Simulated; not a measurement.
# Nb4Pt4Os4, PBEsol: a self-consistent calculation at fixed positions

Program: an electronic-structure code (development build), plane waves with its own PAW datasets. The cell is a known structure type with other elements put in, at an estimated volume. It was generated, and needn't be a real material.

## Input

Lengths are in Å, energies in eV and positions fractional. Keys for the starting density, mixing and convergence are left out.

```yaml
crystal:
  lattice:
    - [6.327293, 0.0, 0.0]
    - [0.0, 3.767162, 0.0]
    - [0.0, 0.0, 7.259954]
  atoms:
    - { symbol: Nb, position: [0.0264, 0.25, 0.1687] }
    - { symbol: Nb, position: [0.4736, 0.75, 0.6687] }
    - { symbol: Nb, position: [0.5264, 0.25, 0.3313] }
    - { symbol: Nb, position: [0.9736, 0.75, 0.8313] }
    - { symbol: Pt, position: [0.1506, 0.25, 0.5637] }
    - { symbol: Pt, position: [0.3494, 0.75, 0.0637] }
    - { symbol: Pt, position: [0.6506, 0.25, 0.9363] }
    - { symbol: Pt, position: [0.8494, 0.75, 0.4363] }
    - { symbol: Os, position: [0.7706, 0.25, 0.6308] }
    - { symbol: Os, position: [0.7294, 0.75, 0.1308] }
    - { symbol: Os, position: [0.2706, 0.25, 0.8692] }
    - { symbol: Os, position: [0.2294, 0.75, 0.3692] }
kpoints:
  mp_grid: { grid: [3, 5, 3], shift: [0.5, 0.5, 0.5] }
magnetization:
  spin_polarized: false
scf:
  occupations: { method: fermi_dirac, width: 0.0105 }
  lower_state_search: "off"
hamiltonian:
  pseudopotentials: { kind: paw }
  xc: pbesol
basis:
  ecutwfc: 420
```

## Result

- Free energy: -112516.7440 eV per cell, -9376.3953 eV per atom (its zero depends on the PAW datasets)
- Energy extrapolated to zero smearing: -112516.7409 eV per cell
- Valence electrons: 188
- k-points at the start of the run: 12
- Spin: not polarised

Electrons near each atom are the smooth valence density's integral over a sphere (radii in Å: Nb 1.40, Pt 1.40, Os 1.40). The spheres may overlap, only waves up to 11 Å⁻¹ are summed, and the values aren't ionic charges.

| Atom | Electrons |
|---|---|
| Nb 1 | 11.63 |
| Nb 2 | 11.63 |
| Nb 3 | 11.63 |
| Nb 4 | 11.63 |
| Pt 5 | 17.83 |
| Pt 6 | 17.83 |
| Pt 7 | 17.83 |
| Pt 8 | 17.83 |
| Os 9 | 15.74 |
| Os 10 | 15.74 |
| Os 11 | 15.74 |
| Os 12 | 15.74 |

Long-wave Fourier components of the smooth valence density, as its integral over the cell times exp(-iG·r), in electrons:

| h k l | d, Å | Re | Im |
|---|---|---|---|
| 1 0 1 | 4.770 | -16.7 | 0.00 |
| 1 0 -1 | 4.770 | -16.7 | 0.00 |
| 0 0 2 | 3.630 | 14.8 | 0.00 |
| 0 1 1 | 3.344 | 21.6 | 0.00 |
| 0 1 -1 | 3.344 | -21.6 | 0.00 |
| 2 0 0 | 3.164 | -24.3 | 0.00 |
| 1 0 2 | 3.149 | 7.49 | 0.00 |
| 1 0 -2 | 3.149 | -7.49 | 0.00 |
| 1 1 1 | 2.956 | 5.49 | 0.00 |
| 1 1 -1 | 2.956 | 5.49 | 0.00 |
| 1 -1 1 | 2.956 | -5.49 | 0.00 |
| 1 -1 -1 | 2.956 | -5.49 | 0.00 |
| 2 0 1 | 2.900 | 1.49 | 0.00 |
| 2 0 -1 | 2.900 | -1.49 | 0.00 |

This state isn't known to be the ground state.
